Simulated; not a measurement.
# As2Sb2O8InAg2Tm, PBE: a self-consistent calculation at fixed positions

Program: an electronic-structure code (development build), plane waves with its own PAW datasets. The cell is a stack of two films. It was generated, and needn't be a real material.

## Input

Lengths are in Å, energies in eV and positions fractional. Keys for the starting density, mixing and convergence are left out.

```yaml
crystal:
  lattice:
    - [6.983732, -0.017053, 0.111179]
    - [0.011931, -4.791789, 0.035662]
    - [0.135396, -0.062073, 8.574743]
  atoms:
    - { symbol: As, position: [0.342659, 0.222637, 0.388528] }
    - { symbol: As, position: [0.82579, 0.770312, 0.259828] }
    - { symbol: Sb, position: [0.349717, 0.738081, 0.113129] }
    - { symbol: Sb, position: [0.840063, 0.315382, 0.504974] }
    - { symbol: O, position: [0.318975, 0.379566, 0.178499] }
    - { symbol: O, position: [0.862298, 0.654211, 0.415851] }
    - { symbol: O, position: [0.342955, 0.889816, 0.333291] }
    - { symbol: O, position: [0.848596, 0.163093, 0.298816] }
    - { symbol: O, position: [0.161756, 0.284557, 0.527812] }
    - { symbol: O, position: [0.6494, 0.722573, 0.14489] }
    - { symbol: O, position: [0.024538, 0.729451, 0.12456] }
    - { symbol: O, position: [0.518796, 0.307543, 0.493216] }
    - { symbol: In, position: [0.581083, 0.002952, 0.788692] }
    - { symbol: Ag, position: [0.825404, 0.45137, 0.791213] }
    - { symbol: Ag, position: [0.31161, 0.458158, 0.800925] }
    - { symbol: Tm, position: [0.066278, 0.929882, 0.789781] }
kpoints:
  mp_grid: { grid: [3, 4, 2], shift: [0.5, 0.5, 0.5] }
magnetization:
  spin_polarized: false
scf:
  occupations: { method: fermi_dirac }
  lower_state_search: "off"
hamiltonian:
  pseudopotentials: { kind: paw }
  xc: pbe
basis:
  ecutwfc: 420
```

## Result

- Free energy: -60900.0462 eV per cell, -3806.2529 eV per atom (its zero depends on the PAW datasets)
- Energy extrapolated to zero smearing: -60899.8193 eV per cell
- Valence electrons: 182
- k-points at the start of the run: 12
- Spin: not polarised

Electrons near each atom are the smooth valence density's integral over a sphere (radii in Å: As 1.40, Sb 1.40, O 0.95, In 1.40, Ag 1.40, Tm 1.40). The spheres may overlap, only waves up to 11 Å⁻¹ are summed, and the values aren't ionic charges.

| Atom | Electrons |
|---|---|
| As 1 | 16.43 |
| As 2 | 17.19 |
| Sb 3 | 13.55 |
| Sb 4 | 13.80 |
| O 5 | 5.77 |
| O 6 | 6.29 |
| O 7 | 5.84 |
| O 8 | 5.72 |
| O 9 | 5.71 |
| O 10 | 5.86 |
| O 11 | 5.66 |
| O 12 | 5.86 |
| In 13 | 11.39 |
| Ag 14 | 18.18 |
| Ag 15 | 18.03 |
| Tm 16 | 20.84 |

Long-wave Fourier components of the smooth valence density, as its integral over the cell times exp(-iG·r), in electrons:

| h k l | d, Å | Re | Im |
|---|---|---|---|
| 0 0 1 | 8.571 | -7.22 | 8.89 |
| 1 0 0 | 6.981 | 9.72 | -3.80 |
| 1 0 1 | 5.499 | -1.43 | 1.89 |
| 1 0 -1 | 5.331 | -5.99 | -23.5 |
| 0 1 0 | 4.791 | -9.72 | -0.18 |
| 0 0 2 | 4.285 | -46.3 | 27.7 |
| 0 1 1 | 4.208 | 18.3 | 31.7 |
| 0 1 -1 | 4.157 | -17.9 | 41.9 |
| 1 1 0 | 3.959 | -2.32 | 6.04 |
| 1 -1 0 | 3.942 | 9.68 | -14.9 |
| 1 0 2 | 3.705 | -10.4 | 1.42 |
| 1 1 1 | 3.636 | 15.7 | 24.6 |
| 1 0 -2 | 3.602 | -9.63 | -7.38 |
| 1 -1 1 | 3.589 | 2.51 | 2.06 |

This state isn't known to be the ground state.
